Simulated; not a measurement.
# Pd3Tl3Nd3, a composed functional: a self-consistent calculation at fixed positions

Program: an electronic-structure code (development build), plane waves with its own PAW datasets. The cell is strained, with displaced atoms. It was generated, and needn't be a real material.

## Input

Lengths are in Å, energies in eV and positions fractional. Keys for the starting density, mixing and convergence are left out.

```yaml
crystal:
  lattice:
    - [3.832823, 6.584534, 0.026837]
    - [-3.844721, 6.591403, -0.028196]
    - [0.027495, -0.000392, 3.873742]
  atoms:
    - { symbol: Pd, position: [0.048522, 0.995526, 0.472406] }
    - { symbol: Tl, position: [0.284463, 0.736652, 0.008309] }
    - { symbol: Tl, position: [0.792236, 0.966414, 0.002932] }
    - { symbol: Tl, position: [0.994522, 0.230075, 0.984554] }
    - { symbol: Nd, position: [0.597749, 0.404369, 0.473696] }
    - { symbol: Nd, position: [0.439505, 0.982949, 0.501233] }
    - { symbol: Nd, position: [0.992908, 0.583113, 0.563447] }
    - { symbol: Pd, position: [0.326094, 0.329593, 0.015696] }
    - { symbol: Pd, position: [0.659772, 0.673406, 0.032819] }
kpoints:
  mp_grid: { grid: [3, 3, 5], shift: [0.5, 0.0, 0.5] }
magnetization:
  spin_polarized: false
scf:
  occupations: { method: gaussian, width: 0.02 }
  lower_state_search: "off"
hamiltonian:
  pseudopotentials: { kind: paw }
  xc:
    exchange: { pbe: { weight: 1.0, kappa: 0.784, mu: 0.1646 } }
    correlation: lda
basis:
  ecutwfc: 420
```

## Result

- Free energy: -77301.5311 eV per cell, -8589.0590 eV per atom (its zero depends on the PAW datasets)
- Energy extrapolated to zero smearing: -77301.5209 eV per cell
- Valence electrons: 135
- k-points at the start of the run: 23
- Spin: not polarised

Electrons near each atom are the smooth valence density's integral over a sphere (radii in Å: Pd 1.40, Tl 1.40, Nd 1.40). The spheres may overlap, only waves up to 11 Å⁻¹ are summed, and the values aren't ionic charges.

| Atom | Electrons |
|---|---|
| Pd 1 | 17.64 |
| Tl 2 | 11.60 |
| Tl 3 | 11.53 |
| Tl 4 | 11.63 |
| Nd 5 | 11.63 |
| Nd 6 | 11.67 |
| Nd 7 | 11.63 |
| Pd 8 | 17.36 |
| Pd 9 | 17.53 |

Long-wave Fourier components of the smooth valence density, as its integral over the cell times exp(-iG·r), in electrons:

| h k l | d, Å | Re | Im |
|---|---|---|---|
| 0 1 0 | 6.638 | 4.24 | 3.48 |
| 1 0 0 | 6.628 | 2.32 | -2.47 |
| 1 1 0 | 6.588 | 2.94 | -6.69 |
| 0 0 1 | 3.873 | 14.8 | -4.35 |
| 1 -1 0 | 3.838 | 24.4 | 1.07 |
| 1 2 0 | 3.815 | 21.8 | -4.51 |
| 2 1 0 | 3.809 | 20.1 | -4.25 |
| 0 1 -1 | 3.364 | -12.2 | 3.01 |
| 1 0 1 | 3.362 | -9.55 | 5.99 |
| 1 1 -1 | 3.339 | -8.33 | 6.99 |
| 1 1 1 | 3.339 | -13.0 | -1.54 |
| 0 1 1 | 3.328 | -11.5 | -0.71 |
| 1 0 -1 | 3.327 | -11.0 | -3.09 |
| 0 2 0 | 3.319 | 4.14 | 3.02 |

This state isn't known to be the ground state.
